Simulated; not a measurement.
# KAg2SeS4, r2SCAN: a self-consistent calculation at fixed positions

Program: an electronic-structure code (development build), plane waves with its own PAW datasets. The cell is a known structure type with other elements put in, at an estimated volume. It was generated, and needn't be a real material.

## Input

Lengths are in Å, energies in eV and positions fractional. Keys for the starting density, mixing and convergence are left out.

```yaml
crystal:
  lattice:
    - [-3.346521, 3.346521, 4.112882]
    - [3.346521, -3.346521, 4.112882]
    - [3.346521, 3.346521, -4.112882]
  atoms:
    - { symbol: K, position: [0.5, 0.5, 0.0] }
    - { symbol: Ag, position: [0.75, 0.25, 0.5] }
    - { symbol: Ag, position: [0.25, 0.75, 0.5] }
    - { symbol: Se, position: [0.0, 0.0, 0.0] }
    - { symbol: S, position: [0.32111, 0.32111, 0.36262] }
    - { symbol: S, position: [0.67889, 0.04151, 0.0] }
    - { symbol: S, position: [0.95849, 0.95849, 0.63738] }
    - { symbol: S, position: [0.04151, 0.67889, 0.0] }
kpoints:
  mp_grid: { grid: [4, 4, 4], shift: [0.5, 0.5, 0.5] }
magnetization:
  spin_polarized: false
scf:
  occupations: { method: fermi_dirac, width: 0.1245 }
  lower_state_search: "off"
hamiltonian:
  pseudopotentials: { kind: paw }
  xc: r2scan
basis:
  ecutwfc: 500
```

## Result

- Free energy: -25851.6122 eV per cell, -3231.4515 eV per atom (its zero depends on the PAW datasets)
- Energy extrapolated to zero smearing: -25851.5353 eV per cell
- Valence electrons: 87
- k-points at the start of the run: 11
- Spin: not polarised

Electrons near each atom are the smooth valence density's integral over a sphere (radii in Å: K 1.40, Ag 1.40, Se 1.40, S 1.32). The spheres may overlap, only waves up to 11 Å⁻¹ are summed, and the values aren't ionic charges.

| Atom | Electrons |
|---|---|
| K 1 | 7.83 |
| Ag 2 | 17.98 |
| Ag 3 | 17.98 |
| Se 4 | 16.06 |
| S 5 | 5.54 |
| S 6 | 5.54 |
| S 7 | 5.54 |
| S 8 | 5.54 |

Long-wave Fourier components of the smooth valence density, as its integral over the cell times exp(-iG·r), in electrons:

| h k l | d, Å | Re | Im |
|---|---|---|---|
| 0 1 0 | 5.192 | 11.4 | 0.00 |
| 0 1 -1 | 5.192 | 11.4 | 0.00 |
| 1 0 0 | 5.192 | 11.4 | 0.00 |
| 1 0 -1 | 5.192 | 11.4 | 0.00 |
| 0 0 1 | 4.733 | -8.77 | 0.00 |
| 1 -1 0 | 4.733 | -8.77 | 0.00 |
| 1 1 -1 | 4.113 | -14.1 | 0.00 |
| 1 -1 1 | 3.346 | 36.0 | 0.00 |
| 1 -1 -1 | 3.346 | 36.0 | 0.00 |
| 0 2 -1 | 3.104 | 41.6 | -9.00 |
| 1 1 0 | 3.104 | 41.6 | 9.00 |
| 1 1 -2 | 3.104 | 41.6 | 9.00 |
| 2 0 -1 | 3.104 | 41.6 | -9.00 |
| 0 1 1 | 2.813 | 3.88 | 5.07 |

This state isn't known to be the ground state.
